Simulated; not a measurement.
# Ni4As4, r2SCAN: a self-consistent calculation at fixed positions

Program: an electronic-structure code (development build), plane waves with its own PAW datasets. The cell is strained, with displaced atoms. It was generated, and needn't be a real material.

## Input

Lengths are in Å, energies in eV and positions fractional. Keys for the starting density, mixing and convergence are left out.

```yaml
crystal:
  lattice:
    - [1.844997, 3.311283, -5.161101]
    - [-1.78898, 3.122367, -0.097509]
    - [1.799603, 2.971925, 4.93344]
  atoms:
    - { symbol: Ni, position: [0.967067, 0.035287, 0.962178] }
    - { symbol: Ni, position: [0.538759, 0.998516, 0.557013] }
    - { symbol: Ni, position: [0.272047, 0.966715, 0.794623] }
    - { symbol: Ni, position: [0.771238, 0.969033, 0.289658] }
    - { symbol: As, position: [0.012059, 0.355998, 0.265876] }
    - { symbol: As, position: [0.525678, 0.417257, 0.788131] }
    - { symbol: As, position: [0.482273, 0.612017, 0.22415] }
    - { symbol: As, position: [0.952012, 0.690087, 0.718687] }
kpoints:
  mp_grid: { grid: [4, 6, 4], shift: [0.5, 0.5, 0.0] }
magnetization:
  spin_polarized: false
scf:
  occupations: { method: methfessel_paxton, width: 0.116 }
  lower_state_search: "off"
hamiltonian:
  pseudopotentials: { kind: paw }
  xc: r2scan
basis:
  ecutwfc: 500
```

## Result

- Free energy: -42840.4528 eV per cell, -5355.0566 eV per atom (its zero depends on the PAW datasets)
- Energy extrapolated to zero smearing: -42840.4520 eV per cell
- Valence electrons: 132
- k-points at the start of the run: 48
- Spin: not polarised

Electrons near each atom are the smooth valence density's integral over a sphere (radii in Å: Ni 1.38, As 1.40). The spheres may overlap, only waves up to 11 Å⁻¹ are summed, and the values aren't ionic charges.

| Atom | Electrons |
|---|---|
| Ni 1 | 18.17 |
| Ni 2 | 18.17 |
| Ni 3 | 18.14 |
| Ni 4 | 18.22 |
| As 5 | 14.16 |
| As 6 | 14.53 |
| As 7 | 14.26 |
| As 8 | 14.61 |

Long-wave Fourier components of the smooth valence density, as the integral over the cell of the density times exp(-iG·r), in electrons:

| h k l | d, Å | Re | Im |
|---|---|---|---|
| 1 0 0 | 5.432 | -0.31 | 10.8 |
| 0 0 1 | 5.235 | 2.39 | 9.02 |
| 1 0 -1 | 5.038 | -0.46 | -2.76 |
| 1 1 0 | 3.445 | 5.59 | 1.36 |
| 0 1 1 | 3.329 | -7.15 | 5.60 |
| 1 0 1 | 3.141 | 36.1 | -13.5 |
| 1 1 1 | 3.127 | 33.4 | -9.55 |
| 0 1 0 | 3.113 | 27.8 | 5.73 |
| 2 0 -1 | 3.014 | 2.71 | 4.97 |
| 1 0 -2 | 2.913 | -0.32 | -9.38 |
| 2 1 0 | 2.740 | -33.9 | -0.35 |
| 2 0 0 | 2.716 | 33.3 | 9.16 |
| 1 1 -1 | 2.680 | 28.1 | -12.2 |
| 1 -1 -1 | 2.618 | -25.4 | 1.30 |

This state isn't known to be the ground state. Spin polarisation was switched off, and a magnetic state may lie much lower.
